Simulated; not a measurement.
# PbCu6Ir8, r2SCAN: a self-consistent calculation at fixed positions

Program: an electronic-structure code (development build), plane waves with its own PAW datasets. The cell is a known structure type with other elements put in, at an estimated volume. It was generated, and needn't be a real material.

## Input

Lengths are in Å, energies in eV and positions fractional. Keys for the starting density, mixing and convergence are left out.

```yaml
crystal:
  lattice:
    - [0.0, 4.674074, 4.674074]
    - [4.674074, 0.0, 4.674074]
    - [4.674074, 4.674074, 0.0]
  atoms:
    - { symbol: Pb, position: [0.0, 0.0, 0.0] }
    - { symbol: Cu, position: [0.5, 0.0, 0.0] }
    - { symbol: Cu, position: [0.5, 0.0, 0.5] }
    - { symbol: Cu, position: [0.0, 0.5, 0.5] }
    - { symbol: Cu, position: [0.0, 0.5, 0.0] }
    - { symbol: Cu, position: [0.5, 0.5, 0.0] }
    - { symbol: Cu, position: [0.0, 0.0, 0.5] }
    - { symbol: Ir, position: [0.25, 0.25, 0.25] }
    - { symbol: Ir, position: [0.75, 0.75, 0.75] }
    - { symbol: Ir, position: [0.748, 0.252, 0.252] }
    - { symbol: Ir, position: [0.252, 0.748, 0.252] }
    - { symbol: Ir, position: [0.252, 0.748, 0.748] }
    - { symbol: Ir, position: [0.748, 0.252, 0.748] }
    - { symbol: Ir, position: [0.252, 0.252, 0.748] }
    - { symbol: Ir, position: [0.748, 0.748, 0.252] }
kpoints:
  mp_grid: { grid: [4, 4, 4], shift: [0.0, 0.0, 0.0] }
magnetization:
  spin_polarized: false
scf:
  occupations: { method: cold, width: 0.0272 }
  lower_state_search: "off"
hamiltonian:
  pseudopotentials: { kind: paw }
  xc: r2scan
basis:
  ecutwfc: 500
```

## Result

- Free energy: -147274.8157 eV per cell, -9818.3210 eV per atom (its zero depends on the PAW datasets)
- Energy extrapolated to zero smearing: -147274.8154 eV per cell
- Valence electrons: 264
- k-points at the start of the run: 8
- Spin: not polarised

Electrons near each atom are the smooth valence density's integral over a sphere (radii in Å: Pb 1.40, Cu 1.40, Ir 1.40). The spheres may overlap, only waves up to 11 Å⁻¹ are summed, and the values aren't ionic charges.

| Atom | Electrons |
|---|---|
| Pb 1 | 13.40 |
| Cu 2 | 19.67 |
| Cu 3 | 19.67 |
| Cu 4 | 19.67 |
| Cu 5 | 19.67 |
| Cu 6 | 19.67 |
| Cu 7 | 19.67 |
| Ir 8 | 16.18 |
| Ir 9 | 16.18 |
| Ir 10 | 16.27 |
| Ir 11 | 16.27 |
| Ir 12 | 16.27 |
| Ir 13 | 16.27 |
| Ir 14 | 16.27 |
| Ir 15 | 16.27 |

Long-wave Fourier components of the smooth valence density, as its integral over the cell times exp(-iG·r), in electrons:

| h k l | d, Å | Re | Im |
|---|---|---|---|
| 0 0 1 | 5.397 | 10.2 | 0.00 |
| 0 1 0 | 5.397 | 10.2 | 0.00 |
| 1 0 0 | 5.397 | 10.2 | 0.00 |
| 1 1 1 | 5.397 | 10.2 | 0.00 |
| 0 1 1 | 4.674 | -23.1 | 0.00 |
| 1 0 1 | 4.674 | -23.1 | 0.00 |
| 1 1 0 | 4.674 | -23.1 | 0.00 |
| 1 2 1 | 3.305 | -22.1 | 0.00 |
| 2 1 1 | 3.305 | -22.1 | 0.00 |
| 0 1 -1 | 3.305 | -22.1 | 0.00 |
| 1 0 -1 | 3.305 | -22.1 | 0.00 |
| 1 1 2 | 3.305 | -22.1 | 0.00 |
| 1 -1 0 | 3.305 | -22.1 | 0.00 |
| 0 1 2 | 2.819 | 7.19 | 0.00 |

This state isn't known to be the ground state.
